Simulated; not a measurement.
# Dy5Fe2C6, r2SCAN: a self-consistent calculation at fixed positions

Program: an electronic-structure code (development build), plane waves with its own PAW datasets. The cell is a known structure type with other elements put in, then strained and with its atoms displaced. It was generated, and needn't be a real material.

## Input

Lengths are in Å, energies in eV and positions fractional. Keys for the starting density, mixing and convergence are left out.

```yaml
crystal:
  lattice:
    - [2.74327, 4.89297, 0.06947]
    - [-2.729883, 4.885241, 0.030628]
    - [0.053051, -3.17383, 8.152729]
  atoms:
    - { symbol: Dy, position: [0.257137, 0.250861, 0.758323] }
    - { symbol: Dy, position: [0.743397, 0.754108, 0.240235] }
    - { symbol: Fe, position: [0.096583, 0.119371, 0.325905] }
    - { symbol: Fe, position: [0.888552, 0.896303, 0.675432] }
    - { symbol: C, position: [0.862259, 0.131118, 0.49659] }
    - { symbol: C, position: [0.493769, 0.865256, 0.49427] }
    - { symbol: C, position: [0.145605, 0.499591, 0.501779] }
    - { symbol: C, position: [0.137813, 0.862913, 0.496296] }
    - { symbol: C, position: [0.502521, 0.12843, 0.494463] }
    - { symbol: C, position: [0.8669, 0.494836, 0.499518] }
    - { symbol: Dy, position: [0.004265, 0.000673, 0.000155] }
    - { symbol: Dy, position: [0.415966, 0.42034, 0.250676] }
    - { symbol: Dy, position: [0.583685, 0.583876, 0.750584] }
kpoints:
  mp_grid: { grid: [4, 4, 3], shift: [0.0, 0.5, 0.0] }
magnetization:
  spin_polarized: false
scf:
  occupations: { method: fermi_dirac }
  lower_state_search: standard
hamiltonian:
  pseudopotentials: { kind: paw }
  xc: r2scan
basis:
  ecutwfc: 500
```

## Result

- Free energy: -63537.9632 eV per cell, -4887.5356 eV per atom (its zero depends on the PAW datasets)
- Energy extrapolated to zero smearing: -63537.1988 eV per cell
- Valence electrons: 156
- k-points at the start of the run: 24
- Spin: not polarised

Electrons near each atom are the smooth valence density's integral over a sphere (radii in Å: Dy 1.40, Fe 1.40, C 1.06). The spheres may overlap, only waves up to 11 Å⁻¹ are summed, and the values aren't ionic charges.

| Atom | Electrons |
|---|---|
| Dy 1 | 17.89 |
| Dy 2 | 17.90 |
| Fe 3 | 15.86 |
| Fe 4 | 15.76 |
| C 5 | 3.85 |
| C 6 | 3.83 |
| C 7 | 3.74 |
| C 8 | 3.85 |
| C 9 | 3.84 |
| C 10 | 3.74 |
| Dy 11 | 17.87 |
| Dy 12 | 17.85 |
| Dy 13 | 17.84 |

Long-wave Fourier components of the smooth valence density, as its integral over the cell times exp(-iG·r), in electrons:

| h k l | d, Å | Re | Im |
|---|---|---|---|
| 0 0 1 | 8.184 | -15.4 | -0.35 |
| 1 1 -1 | 4.775 | 10.9 | -0.26 |
| 1 0 0 | 4.712 | 10.7 | 0.36 |
| 0 1 0 | 4.681 | 11.8 | -0.70 |
| 1 1 0 | 4.574 | 4.41 | -0.08 |
| 0 1 -1 | 4.450 | 3.94 | 0.37 |
| 1 0 -1 | 4.421 | 3.29 | 0.19 |
| 0 0 2 | 4.092 | -43.4 | 0.71 |
| 1 0 1 | 3.813 | 4.18 | -0.94 |
| 1 1 -2 | 3.786 | 3.70 | -1.24 |
| 0 1 1 | 3.763 | 3.79 | 0.83 |
| 1 1 1 | 3.501 | 12.8 | -0.70 |
| 0 1 -2 | 3.425 | 12.1 | 0.49 |
| 1 0 -2 | 3.388 | 13.4 | -1.35 |

This state isn't known to be the ground state.
